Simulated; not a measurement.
# O6BiSb2F, HSE06: a self-consistent calculation at fixed positions

Program: an electronic-structure code (development build), plane waves with its own PAW datasets. The cell is a crystal's, with a point defect. It was generated, and needn't be a real material.

## Input

Lengths are in Å, energies in eV and positions fractional. Keys for the starting density, mixing and convergence are left out.

```yaml
crystal:
  lattice:
    - [2.535056, 4.558703, -0.035862]
    - [-2.80233, 4.713014, -0.284669]
    - [0.252497, -0.187803, 5.322279]
  atoms:
    - { symbol: O, position: [0.396544, 0.583374, 0.307396] }
    - { symbol: O, position: [0.991427, 0.423973, 0.296589] }
    - { symbol: O, position: [0.609644, 0.015946, 0.310924] }
    - { symbol: O, position: [0.001225, 0.608419, 0.730786] }
    - { symbol: O, position: [0.602891, 0.367765, 0.69044] }
    - { symbol: O, position: [0.375183, 0.992178, 0.703597] }
    - { symbol: Bi, position: [0.982226, 0.01927, 0.005025] }
    - { symbol: Sb, position: [0.332589, 0.331074, 0.509409] }
    - { symbol: Sb, position: [0.653889, 0.694701, 0.486971] }
    - { symbol: F, position: [0.031511, 0.965721, 0.505954] }
kpoints:
  mp_grid: { grid: [3, 3, 2], shift: [0, 0, 0] }
magnetization:
  spin_polarized: false
scf:
  occupations: { method: gaussian, width: 0.0298 }
hamiltonian:
  pseudopotentials: { kind: paw }
  xc: hse06
basis:
  ecutwfc: 420
```

## Result

The hybrid ran on the mesh above. Its free energy and density were then corrected to a 4×4×4 mesh, by adding the change that a PBE run showed between the two meshes.

- Free energy: -29580.4290 eV per cell, -2958.0429 eV per atom (its zero depends on the PAW datasets)
- Valence electrons: 88
- k-points at the start of the run: 10
- Spin: not polarised

Electrons near each atom are the smooth valence density's integral over a sphere (radii in Å: O 0.95, Bi 1.40, Sb 1.40, F 0.96). The spheres may overlap, only waves up to 11 Å⁻¹ are summed, and the values aren't ionic charges.

| Atom | Electrons |
|---|---|
| O 1 | 5.81 |
| O 2 | 5.88 |
| O 3 | 5.89 |
| O 4 | 5.78 |
| O 5 | 5.84 |
| O 6 | 5.83 |
| Bi 7 | 12.20 |
| Sb 8 | 14.57 |
| Sb 9 | 14.12 |
| F 10 | 6.77 |

Long-wave Fourier components of the smooth valence density, as its integral over the cell times exp(-iG·r), in electrons:

| h k l | d, Å | Re | Im |
|---|---|---|---|
| 0 0 1 | 5.296 | -29.0 | 0.02 |
| 0 1 0 | 4.716 | 1.02 | 0.15 |
| 1 1 0 | 4.622 | -0.64 | 2.75 |
| 1 0 0 | 4.505 | -0.85 | -0.72 |
| 0 1 -1 | 3.741 | 11.8 | -3.60 |
| 1 1 -1 | 3.602 | 14.4 | -1.45 |
| 1 0 1 | 3.510 | 18.6 | 2.77 |
| 1 1 1 | 3.374 | 13.2 | -0.71 |
| 1 0 -1 | 3.358 | 13.7 | 1.83 |
| 0 1 1 | 3.338 | 12.5 | -0.69 |
| 1 2 0 | 2.729 | 19.5 | -4.16 |
| 1 -1 0 | 2.657 | 15.3 | -0.27 |
| 0 0 2 | 2.648 | 7.49 | 1.36 |
| 2 1 0 | 2.607 | 14.3 | -0.88 |

This state isn't known to be the ground state.
